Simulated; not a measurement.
# O8Mo2Cu2, PBE +U: a self-consistent calculation at fixed positions

Program: an electronic-structure code (development build), plane waves with its own PAW datasets. The cell matches entry 1535336 of the Crystallography Open Database, at 1.002 times its volume per atom.

## Input

Lengths are in Å, energies in eV and positions fractional. Keys for the starting density, mixing and convergence are left out.

```yaml
crystal:
  lattice:
    - [4.73890045, 0.0, 0.0]
    - [-0.2171254, 4.86952386, 0.0]
    - [-0.91934629, 0.0648815, 5.79370249]
  atoms:
    - { symbol: O, position: [0.7872, 0.5738, 0.3783] }
    - { symbol: O, position: [0.2128, 0.4262, 0.6217] }
    - { symbol: Mo, position: [0.03598, 0.25649, 0.32487], spin: 2.0 }
    - { symbol: Mo, position: [0.96402, 0.74351, 0.67513], spin: 2.0 }
    - { symbol: O, position: [0.2202, 0.953, 0.4055] }
    - { symbol: O, position: [0.7798, 0.047, 0.5945] }
    - { symbol: Cu, position: [0.48962, 0.24404, 0.84441], spin: 1.0 }
    - { symbol: Cu, position: [0.51038, 0.75596, 0.15559], spin: 1.0 }
    - { symbol: O, position: [0.2496, 0.4282, 0.1465] }
    - { symbol: O, position: [0.7504, 0.5718, 0.8535] }
    - { symbol: O, position: [0.7348, 0.1009, 0.1212] }
    - { symbol: O, position: [0.2652, 0.8991, 0.8788] }
kpoints:
  mp_grid: { grid: [4, 4, 3], shift: [0.5, 0.5, 0.5] }
magnetization:
  spin_polarized: true
scf:
  occupations: { method: cold, width: 0.1512 }
hamiltonian:
  pseudopotentials: { kind: paw }
  xc: pbe
  hubbard: { projectors: atomic, sites: [{ species: Cu, l: d, u_eff: 2.02 }] }
basis:
  ecutwfc: 420
```

## Result

- Free energy: -27698.7883 eV per cell, -2308.2324 eV per atom (its zero depends on the PAW datasets)
- Energy extrapolated to zero smearing: -27698.7883 eV per cell
- Valence electrons: 114
- k-points at the start of the run: 24 (the crystal's symmetry wasn't imposed)
- Spin: collinear
- Total spin moment of the cell: about 0.0 μB

Electrons near each atom are the smooth valence density's integral over a sphere (radii in Å: O 0.95, Mo 1.40, Cu 1.40). The spheres may overlap, only waves up to 11 Å⁻¹ are summed, and the values aren't ionic charges. The spin moments are the program's own, from other spheres that don't overlap.

| Atom | Electrons | Spin moment, μB |
|---|---|---|
| O 1 | 5.74 | -0.05 |
| O 2 | 5.74 | 0.05 |
| Mo 3 | 14.04 | -0.01 |
| Mo 4 | 14.04 | 0.01 |
| O 5 | 5.73 | 0.00 |
| O 6 | 5.73 | 0.00 |
| Cu 7 | 18.88 | 0.57 |
| Cu 8 | 18.88 | -0.57 |
| O 9 | 5.76 | -0.04 |
| O 10 | 5.76 | 0.04 |
| O 11 | 5.74 | -0.01 |
| O 12 | 5.74 | 0.01 |

Long-wave Fourier components of the smooth valence density, as the integral over the cell of the density times exp(-iG·r), in electrons:

| h k l | d, Å | Re | Im |
|---|---|---|---|
| 0 0 1 | 5.794 | 6.55 | 0.00 |
| 0 1 0 | 4.869 | 0.07 | 0.00 |
| 1 0 0 | 4.676 | -9.54 | 0.00 |
| 1 0 -1 | 3.953 | -28.1 | 0.00 |
| 0 1 1 | 3.748 | 6.99 | 0.00 |
| 0 1 -1 | 3.707 | -7.14 | 0.00 |
| 1 -1 0 | 3.446 | 2.96 | 0.00 |
| 1 0 1 | 3.389 | -29.5 | 0.00 |
| 1 1 0 | 3.304 | -8.41 | 0.00 |
| 1 -1 -1 | 3.136 | -41.5 | 0.00 |
| 1 1 -1 | 3.006 | 36.0 | 0.00 |
| 0 0 2 | 2.897 | -17.5 | 0.00 |
| 1 -1 1 | 2.814 | 32.1 | 0.00 |
| 1 1 1 | 2.751 | -30.6 | 0.00 |

This state isn't known to be the ground state.
